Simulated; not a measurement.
# Ge6Lu6Ir4, r2SCAN: a self-consistent calculation at fixed positions

Program: an electronic-structure code (development build), plane waves with its own PAW datasets. The cell is strained, with displaced atoms. It was generated, and needn't be a real material.

## Input

Lengths are in Å, energies in eV and positions fractional. Keys for the starting density, mixing and convergence are left out.

```yaml
crystal:
  lattice:
    - [4.297802, -0.005604, 0.022481]
    - [2.155597, -4.930185, -0.006073]
    - [-0.073736, -0.047531, -13.974725]
  atoms:
    - { symbol: Ge, position: [0.826407, 0.316131, 0.755454] }
    - { symbol: Ge, position: [0.136991, 0.699104, 0.246528] }
    - { symbol: Lu, position: [0.405106, 0.172281, 0.892833] }
    - { symbol: Lu, position: [0.590024, 0.832566, 0.389335] }
    - { symbol: Lu, position: [0.579647, 0.83686, 0.107086] }
    - { symbol: Lu, position: [0.415155, 0.176402, 0.606295] }
    - { symbol: Ir, position: [0.702863, 0.609781, 0.902679] }
    - { symbol: Ir, position: [0.301157, 0.397575, 0.396459] }
    - { symbol: Ir, position: [0.308397, 0.397292, 0.10102] }
    - { symbol: Ir, position: [0.731624, 0.596204, 0.607795] }
    - { symbol: Ge, position: [0.1097, 0.750985, 0.960075] }
    - { symbol: Ge, position: [0.86322, 0.264395, 0.457396] }
    - { symbol: Ge, position: [0.901263, 0.235546, 0.035336] }
    - { symbol: Ge, position: [0.120382, 0.760369, 0.531272] }
    - { symbol: Lu, position: [0.131494, 0.733083, 0.747171] }
    - { symbol: Lu, position: [0.865401, 0.287828, 0.253386] }
kpoints:
  mp_grid: { grid: [5, 4, 2], shift: [0.0, 0.5, 0.0] }
magnetization:
  spin_polarized: false
scf:
  occupations: { method: fermi_dirac, width: 0.0942 }
  lower_state_search: "off"
hamiltonian:
  pseudopotentials: { kind: paw }
  xc: r2scan
basis:
  ecutwfc: 500
```

## Result

- Free energy: -162089.6798 eV per cell, -10130.6050 eV per atom (its zero depends on the PAW datasets)
- Energy extrapolated to zero smearing: -162089.5894 eV per cell
- Valence electrons: 302
- k-points at the start of the run: 20
- Spin: not polarised

Electrons near each atom are the smooth valence density's integral over a sphere (radii in Å: Ge 1.40, Lu 1.40, Ir 1.40). The spheres may overlap, only waves up to 11 Å⁻¹ are summed, and the values aren't ionic charges.

| Atom | Electrons |
|---|---|
| Ge 1 | 13.35 |
| Ge 2 | 13.30 |
| Lu 3 | 22.98 |
| Lu 4 | 22.97 |
| Lu 5 | 22.97 |
| Lu 6 | 22.95 |
| Ir 7 | 16.35 |
| Ir 8 | 16.35 |
| Ir 9 | 16.29 |
| Ir 10 | 16.26 |
| Ge 11 | 13.49 |
| Ge 12 | 13.44 |
| Ge 13 | 13.38 |
| Ge 14 | 13.30 |
| Lu 15 | 22.90 |
| Lu 16 | 22.93 |

Long-wave Fourier components of the smooth valence density, as its integral over the cell times exp(-iG·r), in electrons:

| h k l | d, Å | Re | Im |
|---|---|---|---|
| 0 0 1 | 13.974 | 0.88 | -1.05 |
| 0 0 2 | 6.987 | 11.1 | 2.64 |
| 0 1 0 | 4.927 | -18.3 | -0.17 |
| 0 0 3 | 4.658 | 4.39 | -0.53 |
| 0 1 1 | 4.657 | -1.52 | 1.29 |
| 0 1 -1 | 4.637 | 5.94 | 0.60 |
| 0 1 2 | 4.040 | 14.0 | -1.99 |
| 0 1 -2 | 4.014 | 11.2 | -1.06 |
| 1 1 0 | 3.943 | -19.4 | 1.34 |
| 1 0 0 | 3.935 | -8.98 | 1.67 |
| 1 1 -1 | 3.802 | 15.7 | -3.47 |
| 1 0 -1 | 3.800 | -15.3 | -3.15 |
| 1 1 1 | 3.788 | -18.0 | -0.77 |
| 1 0 1 | 3.776 | 14.3 | -1.64 |

This state isn't known to be the ground state.
